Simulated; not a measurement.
# Al2C2Mg, a composed functional: a self-consistent calculation at fixed positions

Program: an electronic-structure code (development build), plane waves with its own PAW datasets. The cell is disordered. It was generated, and needn't be a real material.

## Input

Lengths are in Å, energies in eV and positions fractional. Keys for the starting density, mixing and convergence are left out.

```yaml
crystal:
  lattice:
    - [4.204857, 0.59805, -0.414723]
    - [0.286042, 3.950474, -0.253219]
    - [0.059946, 0.711972, 3.630822]
  atoms:
    - { symbol: Al, position: [0.895093, 0.833445, 0.356205] }
    - { symbol: Al, position: [0.105704, 0.307052, 0.803645] }
    - { symbol: C, position: [0.509599, 0.777826, 0.758848] }
    - { symbol: C, position: [0.659584, 0.155092, 0.859611] }
    - { symbol: Mg, position: [0.466739, 0.4635, 0.302887] }
kpoints:
  mp_grid: { grid: [4, 5, 5], shift: [0.0, 0.5, 0.5] }
magnetization:
  spin_polarized: false
scf:
  occupations: { method: fermi_dirac, width: 0.018 }
  lower_state_search: "off"
hamiltonian:
  pseudopotentials: { kind: paw }
  xc: { exchange: { slater: 0.19, pbe: 0.81 }, correlation: lda }
basis:
  ecutwfc: 420
```

## Result

- Free energy: -3517.9101 eV per cell, -703.5820 eV per atom (its zero depends on the PAW datasets)
- Energy extrapolated to zero smearing: -3517.9096 eV per cell
- Valence electrons: 24
- k-points at the start of the run: 51
- Spin: not polarised

Electrons near each atom are the smooth valence density's integral over a sphere (radii in Å: Al 1.40, C 1.06, Mg 1.40). The spheres may overlap, only waves up to 11 Å⁻¹ are summed, and the values aren't ionic charges.

| Atom | Electrons |
|---|---|
| Al 1 | 2.33 |
| Al 2 | 2.33 |
| C 3 | 3.61 |
| C 4 | 3.79 |
| Mg 5 | 9.56 |

Long-wave Fourier components of the smooth valence density, as its integral over the cell times exp(-iG·r), in electrons:

| h k l | d, Å | Re | Im |
|---|---|---|---|
| 1 0 0 | 4.152 | -10.6 | 1.06 |
| 0 1 0 | 3.834 | -5.49 | -1.38 |
| 0 0 1 | 3.656 | -0.87 | -2.15 |
| 1 1 0 | 3.199 | 6.49 | 3.29 |
| 1 0 -1 | 2.865 | 3.75 | -1.84 |
| 0 1 1 | 2.861 | 1.30 | 6.47 |
| 1 0 1 | 2.637 | -1.32 | 4.82 |
| 1 -1 0 | 2.545 | 4.50 | 2.02 |
| 1 1 1 | 2.479 | 1.93 | -5.32 |
| 0 1 -1 | 2.473 | 4.56 | -7.55 |
| 1 1 -1 | 2.343 | -4.37 | 5.21 |
| 1 -1 -1 | 2.250 | -1.35 | 7.33 |
| 2 0 0 | 2.076 | 6.13 | 1.06 |
| 2 1 0 | 2.027 | -5.45 | -2.48 |

This state isn't known to be the ground state.
